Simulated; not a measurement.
# P6Sr2, PBE: a self-consistent calculation at fixed positions

Program: an electronic-structure code (development build), plane waves with its own PAW datasets. The cell is strained, with displaced atoms. It was generated, and needn't be a real material.

## Input

Lengths are in Å, energies in eV and positions fractional. Keys for the starting density, mixing and convergence are left out.

```yaml
crystal:
  lattice:
    - [4.645237, 3.518925, -0.075378]
    - [4.723931, -3.618253, -0.20337]
    - [2.464395, -0.116125, -5.262915]
  atoms:
    - { symbol: P, position: [0.958673, 0.998081, 0.679387] }
    - { symbol: P, position: [0.013482, 0.960881, 0.297001] }
    - { symbol: Sr, position: [0.380324, 0.27006, 0.849668] }
    - { symbol: Sr, position: [0.693689, 0.680929, 0.15702] }
    - { symbol: P, position: [0.395062, 0.915077, 0.59711] }
    - { symbol: P, position: [0.088714, 0.626322, 0.308786] }
    - { symbol: P, position: [0.522802, 0.160097, 0.355691] }
    - { symbol: P, position: [0.848007, 0.374342, 0.743612] }
kpoints:
  mp_grid: { grid: [4, 4, 4], shift: [0.0, 0.5, 0.5] }
magnetization:
  spin_polarized: false
scf:
  occupations: { method: fermi_dirac, width: 0.0556 }
  lower_state_search: "off"
hamiltonian:
  pseudopotentials: { kind: paw }
  xc: pbe
basis:
  ecutwfc: 420
```

## Result

- Free energy: -11622.3803 eV per cell, -1452.7975 eV per atom (its zero depends on the PAW datasets)
- Energy extrapolated to zero smearing: -11622.3704 eV per cell
- Valence electrons: 50
- k-points at the start of the run: 32
- Spin: not polarised

Electrons near each atom are the smooth valence density's integral over a sphere (radii in Å: P 1.39, Sr 1.40). The spheres may overlap, only waves up to 11 Å⁻¹ are summed, and the values aren't ionic charges.

| Atom | Electrons |
|---|---|
| P 1 | 4.68 |
| P 2 | 4.99 |
| Sr 3 | 8.14 |
| Sr 4 | 8.14 |
| P 5 | 5.27 |
| P 6 | 4.90 |
| P 7 | 5.22 |
| P 8 | 4.44 |

Long-wave Fourier components of the smooth valence density, as its integral over the cell times exp(-iG·r), in electrons:

| h k l | d, Å | Re | Im |
|---|---|---|---|
| 0 1 0 | 5.439 | 3.14 | -0.95 |
| 1 0 0 | 5.417 | -2.30 | 1.86 |
| 0 0 1 | 5.185 | -0.80 | -0.87 |
| 0 1 1 | 4.548 | 5.88 | 0.47 |
| 1 0 1 | 4.369 | 1.97 | 0.34 |
| 1 1 1 | 4.352 | -3.53 | 1.73 |
| 1 1 0 | 4.183 | -4.89 | 1.88 |
| 1 -1 0 | 3.566 | 5.62 | -7.53 |
| 1 0 -1 | 3.330 | -6.87 | 3.21 |
| 0 1 -1 | 3.268 | -13.8 | -2.10 |
| 1 -1 -1 | 2.987 | 6.37 | 0.49 |
| 1 -1 1 | 2.892 | 6.16 | -1.95 |
| 1 2 1 | 2.877 | 0.08 | -0.51 |
| 1 1 2 | 2.853 | -10.2 | -1.11 |

This state isn't known to be the ground state.
